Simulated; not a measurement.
# Na2S4Cr2, r2SCAN: a self-consistent calculation at fixed positions

Program: an electronic-structure code (development build), plane waves with its own PAW datasets. The cell matches entry 1538537 of the Crystallography Open Database, at 1.025 times its volume per atom.

## Input

Lengths are in Å, energies in eV and positions fractional. Keys for the starting density, mixing and convergence are left out.

```yaml
crystal:
  lattice:
    - [0.0, 2.05709472, 13.09990936]
    - [3.56298532, 0.0, 0.0]
    - [0.0, -2.05709472, 6.54995468]
  atoms:
    - { symbol: Na, position: [0.0, 0.5, 0.5], spin: 0.0 }
    - { symbol: Na, position: [0.5, 0.0, 0.5], spin: 0.0 }
    - { symbol: S, position: [0.263, 0.0, 0.263], spin: 0.0 }
    - { symbol: S, position: [0.763, 0.5, 0.263], spin: 0.0 }
    - { symbol: S, position: [0.237, 0.5, 0.737], spin: 0.0 }
    - { symbol: S, position: [0.737, 0.0, 0.737], spin: 0.0 }
    - { symbol: Cr, position: [0.0, 0.0, 0.0], spin: 3.0 }
    - { symbol: Cr, position: [0.5, 0.5, 0.0], spin: -3.0 }
kpoints:
  mp_grid: { grid: [3, 5, 6], shift: [0.0, 0.5, 0.5] }
magnetization:
  spin_polarized: true
scf:
  occupations: { method: cold, width: 0.082 }
hamiltonian:
  pseudopotentials: { kind: paw }
  xc: r2scan
total_charge: -1
basis:
  ecutwfc: 500
```

## Result

- Free energy: -13367.2376 eV per cell, -1670.9047 eV per atom (its zero depends on the PAW datasets)
- Energy extrapolated to zero smearing: -13367.2363 eV per cell
- Valence electrons: 71
- k-points at the start of the run: 27
- Spin: collinear
- Total spin moment of the cell: about 0.0 μB

Electrons near each atom are the smooth valence density's integral over a sphere (radii in Å: Na 1.40, S 1.32, Cr 1.40). The spheres may overlap, only waves up to 11 Å⁻¹ are summed, and the values aren't ionic charges. The spin moments are the program's own, from other spheres that don't overlap.

| Atom | Electrons | Spin moment, μB |
|---|---|---|
| Na 1 | 8.39 | 0.00 |
| Na 2 | 8.39 | 0.00 |
| S 3 | 5.52 | 0.02 |
| S 4 | 5.52 | -0.02 |
| S 5 | 5.52 | -0.02 |
| S 6 | 5.52 | 0.02 |
| Cr 7 | 13.27 | 3.12 |
| Cr 8 | 13.27 | -3.12 |

Long-wave Fourier components of the smooth valence density, as its integral over the cell times exp(-iG·r), in electrons:

| h k l | d, Å | Re | Im |
|---|---|---|---|
| 2 0 1 | 6.550 | 13.8 | 0.00 |
| 4 0 2 | 3.275 | 22.5 | 0.00 |
| 0 0 1 | 3.048 | 4.66 | 0.00 |
| 1 1 0 | 3.048 | 4.65 | 0.00 |
| 1 -1 0 | 3.048 | 4.65 | 0.00 |
| 2 0 0 | 2.944 | 21.4 | 0.00 |
| 1 1 1 | 2.944 | 21.4 | 0.00 |
| 1 -1 1 | 2.944 | 21.4 | 0.00 |
| 2 0 2 | 2.613 | 37.2 | 0.00 |
| 3 1 1 | 2.613 | 37.2 | 0.00 |
| 3 -1 1 | 2.613 | 37.2 | 0.00 |
| 4 0 1 | 2.427 | 1.38 | 0.00 |
| 3 1 2 | 2.427 | 1.36 | 0.00 |
| 3 -1 2 | 2.427 | 1.36 | 0.00 |

This state isn't known to be the ground state.
